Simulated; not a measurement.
# PbTiO3, RPBE +U: a self-consistent calculation at fixed positions

Program: an electronic-structure code (development build), plane waves with its own PAW datasets. The cell matches entry 2107522 of the Crystallography Open Database, at 1.002 times its volume per atom.

## Input

Lengths are in Å, energies in eV and positions fractional. Keys for the starting density, mixing and convergence are left out.

```yaml
crystal:
  lattice:
    - [3.90679808, 0.0, 0.0]
    - [0.0, 3.90679808, 0.0]
    - [0.0, 0.0, 4.14334934]
  atoms:
    - { symbol: Pb, position: [0.0, 0.0, 0.0] }
    - { symbol: Ti, position: [0.5, 0.5, 0.5368] }
    - { symbol: O, position: [0.5, 0.5, 0.11] }
    - { symbol: O, position: [0.5, 0.0, 0.609] }
    - { symbol: O, position: [0.0, 0.5, 0.609] }
kpoints:
  mp_grid: { grid: [5, 5, 4], shift: [0.5, 0.5, 0.0] }
magnetization:
  spin_polarized: false
scf:
  occupations: { method: methfessel_paxton, width: 0.0294 }
  lower_state_search: "off"
hamiltonian:
  pseudopotentials: { kind: paw }
  xc: rpbe
  hubbard:
    projectors: all-electron-ortho-atomic
    sites: [{ species: Ti, l: d, u_eff: 3.86 }]
basis:
  ecutwfc: 420
```

## Result

- Free energy: -16133.8296 eV per cell, -3226.7659 eV per atom (its zero depends on the PAW datasets)
- Energy extrapolated to zero smearing: -16133.8296 eV per cell
- Valence electrons: 44
- k-points at the start of the run: 18
- Spin: not polarised

Electrons near each atom are the smooth valence density's integral over a sphere (radii in Å: Pb 1.40, Ti 1.40, O 0.95). The spheres may overlap, only waves up to 11 Å⁻¹ are summed, and the values aren't ionic charges.

| Atom | Electrons |
|---|---|
| Pb 1 | 11.83 |
| Ti 2 | 11.95 |
| O 3 | 5.73 |
| O 4 | 5.74 |
| O 5 | 5.74 |

Eigenvalues of the Hubbard occupation matrices (for one spin):

- Ti 2 3d: 0.14 0.18 0.18 0.28 0.29

Long-wave Fourier components of the smooth valence density, as its integral over the cell times exp(-iG·r), in electrons:

| h k l | d, Å | Re | Im |
|---|---|---|---|
| 0 0 1 | 4.143 | -2.93 | 5.23 |
| 0 1 0 | 3.907 | -4.29 | 0.00 |
| 1 0 0 | 3.907 | -4.29 | 0.00 |
| 0 1 1 | 2.842 | 10.3 | 1.22 |
| 0 1 -1 | 2.842 | 10.3 | -1.22 |
| 1 0 1 | 2.842 | 10.3 | 1.22 |
| 1 0 -1 | 2.842 | 10.3 | -1.22 |
| 1 1 0 | 2.763 | 9.18 | 0.00 |
| 1 -1 0 | 2.763 | 9.18 | 0.00 |
| 1 1 1 | 2.299 | 8.33 | -5.68 |
| 1 1 -1 | 2.299 | 8.33 | 5.68 |
| 1 -1 1 | 2.299 | 8.33 | -5.68 |
| 1 -1 -1 | 2.299 | 8.33 | 5.68 |
| 0 0 2 | 2.072 | 10.8 | -11.7 |

This state isn't known to be the ground state.
